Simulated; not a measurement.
# Cs2Tb2Cd2S6, PBE: a self-consistent calculation at fixed positions

Program: an electronic-structure code (development build), plane waves with its own PAW datasets. The cell is a known structure type with other elements put in, then strained and with its atoms displaced. It was generated, and needn't be a real material.

## Input

Lengths are in Å, energies in eV and positions fractional. Keys for the starting density, mixing and convergence are left out.

```yaml
crystal:
  lattice:
    - [4.203896, 0.086006, 0.129846]
    - [1.941447, -7.815163, -0.007891]
    - [-0.340252, -0.102244, -11.047906]
  atoms:
    - { symbol: Cs, position: [0.750336, 0.507103, 0.249758] }
    - { symbol: Cs, position: [0.261869, 0.500187, 0.734395] }
    - { symbol: Tb, position: [0.000377, 0.996198, 0.502218] }
    - { symbol: Tb, position: [0.02218, 0.992733, 0.007891] }
    - { symbol: Cd, position: [0.491695, 0.048034, 0.259904] }
    - { symbol: Cd, position: [0.55826, 0.930763, 0.749859] }
    - { symbol: S, position: [0.436521, 0.239136, 0.453343] }
    - { symbol: S, position: [0.609806, 0.758924, 0.946598] }
    - { symbol: S, position: [0.623534, 0.753732, 0.545142] }
    - { symbol: S, position: [0.358309, 0.255967, 0.031597] }
    - { symbol: S, position: [0.100211, 0.891927, 0.25256] }
    - { symbol: S, position: [0.965069, 0.112031, 0.758504] }
kpoints:
  mp_grid: { grid: [5, 3, 2], shift: [0.5, 0.5, 0.0] }
magnetization:
  spin_polarized: false
scf:
  occupations: { method: fermi_dirac }
  lower_state_search: "off"
hamiltonian:
  pseudopotentials: { kind: paw }
  xc: pbe
basis:
  ecutwfc: 420
```

## Result

- Free energy: -53155.3225 eV per cell, -4429.6102 eV per atom (its zero depends on the PAW datasets)
- Energy extrapolated to zero smearing: -53154.4651 eV per cell
- Valence electrons: 132
- k-points at the start of the run: 16
- Spin: not polarised

Electrons near each atom are the smooth valence density's integral over a sphere (radii in Å: Cs 1.40, Tb 1.40, Cd 1.40, S 1.32). The spheres may overlap, only waves up to 11 Å⁻¹ are summed, and the values aren't ionic charges.

| Atom | Electrons |
|---|---|
| Cs 1 | 6.68 |
| Cs 2 | 6.69 |
| Tb 3 | 16.76 |
| Tb 4 | 16.74 |
| Cd 5 | 18.85 |
| Cd 6 | 18.79 |
| S 7 | 5.25 |
| S 8 | 5.26 |
| S 9 | 5.25 |
| S 10 | 5.15 |
| S 11 | 5.45 |
| S 12 | 5.32 |

Long-wave Fourier components of the smooth valence density, as its integral over the cell times exp(-iG·r), in electrons:

| h k l | d, Å | Re | Im |
|---|---|---|---|
| 0 0 1 | 11.031 | -1.74 | 0.09 |
| 0 1 0 | 7.852 | 63.2 | 3.70 |
| 0 1 1 | 6.448 | -12.5 | -1.17 |
| 0 1 -1 | 6.347 | 11.0 | 1.60 |
| 0 0 2 | 5.516 | -8.46 | 0.78 |
| 0 1 2 | 4.549 | 4.46 | 0.11 |
| 0 1 -2 | 4.479 | 1.83 | -3.63 |
| 1 0 0 | 4.094 | -8.03 | 2.09 |
| 1 1 0 | 4.013 | -5.84 | 0.62 |
| 0 2 0 | 3.926 | 45.6 | 4.89 |
| 1 0 -1 | 3.921 | 4.90 | -3.62 |
| 1 1 -1 | 3.839 | -0.95 | -1.86 |
| 1 0 1 | 3.761 | -1.30 | -2.48 |
| 0 2 1 | 3.719 | -15.0 | -1.94 |

This state isn't known to be the ground state.
